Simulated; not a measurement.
# Si2S2Hf2, PBEsol +U: a self-consistent calculation at fixed positions

Program: an electronic-structure code (development build), plane waves with its own PAW datasets. The cell matches entry 1538432 of the Crystallography Open Database, at 1.034 times its volume per atom.

## Input

Lengths are in Å, energies in eV and positions fractional. Keys for the starting density, mixing and convergence are left out.

```yaml
crystal:
  lattice:
    - [3.559372, 0.0, 0.0]
    - [0.0, 3.559372, 0.0]
    - [0.0, 0.0, 8.089483]
  atoms:
    - { symbol: Si, position: [0.0, 0.0, 0.0] }
    - { symbol: Si, position: [0.5, 0.5, 0.0] }
    - { symbol: S, position: [0.0, 0.5, 0.615] }
    - { symbol: S, position: [0.5, 0.0, 0.385] }
    - { symbol: Hf, position: [0.0, 0.5, 0.269] }
    - { symbol: Hf, position: [0.5, 0.0, 0.731] }
kpoints:
  mp_grid: { grid: [5, 5, 3], shift: [0.0, 0.0, 0.5] }
magnetization:
  spin_polarized: false
scf:
  occupations: { method: gaussian, width: 0.2364 }
  lower_state_search: "off"
hamiltonian:
  pseudopotentials: { kind: paw }
  xc: pbesol
  hubbard:
    projectors: all-electron-ortho-atomic
    sites: [{ species: Hf, l: d, u_eff: 1.98 }]
basis:
  ecutwfc: 420
```

## Result

- Free energy: -34211.9619 eV per cell, -5701.9937 eV per atom (its zero depends on the PAW datasets)
- Energy extrapolated to zero smearing: -34211.9319 eV per cell
- Valence electrons: 72
- k-points at the start of the run: 12
- Spin: not polarised

Electrons near each atom are the smooth valence density's integral over a sphere (radii in Å: Si 1.40, S 1.32, Hf 1.40). The spheres may overlap, only waves up to 11 Å⁻¹ are summed, and the values aren't ionic charges.

| Atom | Electrons |
|---|---|
| Si 1 | 3.62 |
| Si 2 | 3.62 |
| S 3 | 5.46 |
| S 4 | 5.46 |
| Hf 5 | 23.96 |
| Hf 6 | 23.96 |

Eigenvalues of the Hubbard occupation matrices (for one spin):

- Hf 5 5d: 0.26 0.27 0.32 0.34 0.34
- Hf 6 5d: 0.26 0.27 0.32 0.34 0.34

Long-wave Fourier components of the smooth valence density, as its integral over the cell times exp(-iG·r), in electrons:

| h k l | d, Å | Re | Im |
|---|---|---|---|
| 0 0 1 | 8.089 | -7.02 | 0.00 |
| 0 0 2 | 4.045 | -34.6 | 0.00 |
| 0 1 1 | 3.258 | 0.00 | 32.3 |
| 0 1 -1 | 3.258 | 0.00 | -32.3 |
| 1 0 1 | 3.258 | 0.00 | -32.3 |
| 1 0 -1 | 3.258 | 0.00 | 32.3 |
| 0 0 3 | 2.696 | 14.9 | 0.00 |
| 0 1 2 | 2.672 | 0.00 | -3.30 |
| 0 1 -2 | 2.672 | 0.00 | 3.30 |
| 1 0 2 | 2.672 | 0.00 | 3.30 |
| 1 0 -2 | 2.672 | 0.00 | -3.30 |
| 1 1 0 | 2.517 | -33.0 | 0.00 |
| 1 -1 0 | 2.517 | -33.0 | 0.00 |
| 1 1 1 | 2.403 | 6.79 | 0.00 |

This state isn't known to be the ground state.
